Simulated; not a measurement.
# Pd2O4Ag4, a composed functional: a self-consistent calculation at fixed positions

Program: an electronic-structure code (development build), plane waves with its own PAW datasets. The cell is a slab in vacuum. It was generated, and needn't be a real material.

## Input

Lengths are in Å, energies in eV and positions fractional. Keys for the starting density, mixing and convergence are left out.

```yaml
crystal:
  lattice:
    - [3.04193, 0.0, 0.0]
    - [1.589135, -8.501273, 0.0]
    - [0.0, 0.0, 21.57565278]
  atoms:
    - { symbol: Pd, position: [0.825145, 0.338246, 0.466673] }
    - { symbol: Pd, position: [0.581242, 0.779208, 0.59479939] }
    - { symbol: O, position: [0.277071, 0.431504, 0.41688309] }
    - { symbol: O, position: [0.042128, 0.868025, 0.54189886] }
    - { symbol: O, position: [0.583926, 0.801543, 0.39396259] }
    - { symbol: O, position: [0.357139, 0.247436, 0.52031409] }
    - { symbol: Ag, position: [0.148103, 0.653908, 0.47962527] }
    - { symbol: Ag, position: [0.929562, 0.095621, 0.60603741] }
    - { symbol: Ag, position: [0.488219, 0.018942, 0.46182222] }
    - { symbol: Ag, position: [0.258156, 0.466833, 0.58354312] }
kpoints:
  mp_grid: { grid: [6, 2, 1], shift: [0.5, 0.5, 0.0] }
magnetization:
  spin_polarized: false
scf:
  occupations: { method: fermi_dirac }
  lower_state_search: "off"
hamiltonian:
  pseudopotentials: { kind: paw }
  xc: { exchange: r2scan, correlation: pbe }
efield:
  axis: 3
  dipole_correction: true
basis:
  ecutwfc: 500
```

## Result

- Free energy: -46644.8945 eV per cell, -4664.4894 eV per atom (its zero depends on the PAW datasets)
- Energy extrapolated to zero smearing: -46644.7670 eV per cell
- Valence electrons: 136
- k-points at the start of the run: 6
- Spin: not polarised

Electrons near each atom are the smooth valence density's integral over a sphere (radii in Å: Pd 1.40, O 0.95, Ag 1.40). The spheres may overlap, only waves up to 11 Å⁻¹ are summed, and the values aren't ionic charges.

| Atom | Electrons |
|---|---|
| Pd 1 | 17.48 |
| Pd 2 | 17.22 |
| O 3 | 5.52 |
| O 4 | 5.58 |
| O 5 | 5.25 |
| O 6 | 5.62 |
| Ag 7 | 17.88 |
| Ag 8 | 17.82 |
| Ag 9 | 17.82 |
| Ag 10 | 17.92 |

Long-wave Fourier components of the smooth valence density, as its integral over the cell times exp(-iG·r), in electrons:

| h k l | d, Å | Re | Im |
|---|---|---|---|
| 0 0 1 | 21.576 | -122 | 16.0 |
| 0 0 2 | 10.788 | 84.6 | -23.2 |
| 0 1 0 | 8.501 | -0.43 | 2.76 |
| 0 1 1 | 7.909 | 0.81 | 1.72 |
| 0 1 -1 | 7.909 | 2.73 | -5.29 |
| 0 0 3 | 7.192 | -38.7 | 17.2 |
| 0 1 2 | 6.677 | -2.09 | -5.34 |
| 0 1 -2 | 6.677 | -7.49 | 3.97 |
| 0 1 3 | 5.491 | 1.89 | 6.04 |
| 0 1 -3 | 5.491 | 12.5 | 0.90 |
| 0 0 4 | 5.394 | -0.23 | 0.12 |
| 0 1 4 | 4.554 | 0.99 | -3.60 |
| 0 1 -4 | 4.554 | -14.8 | -6.88 |
| 0 0 5 | 4.315 | 21.6 | -22.0 |

This state isn't known to be the ground state.
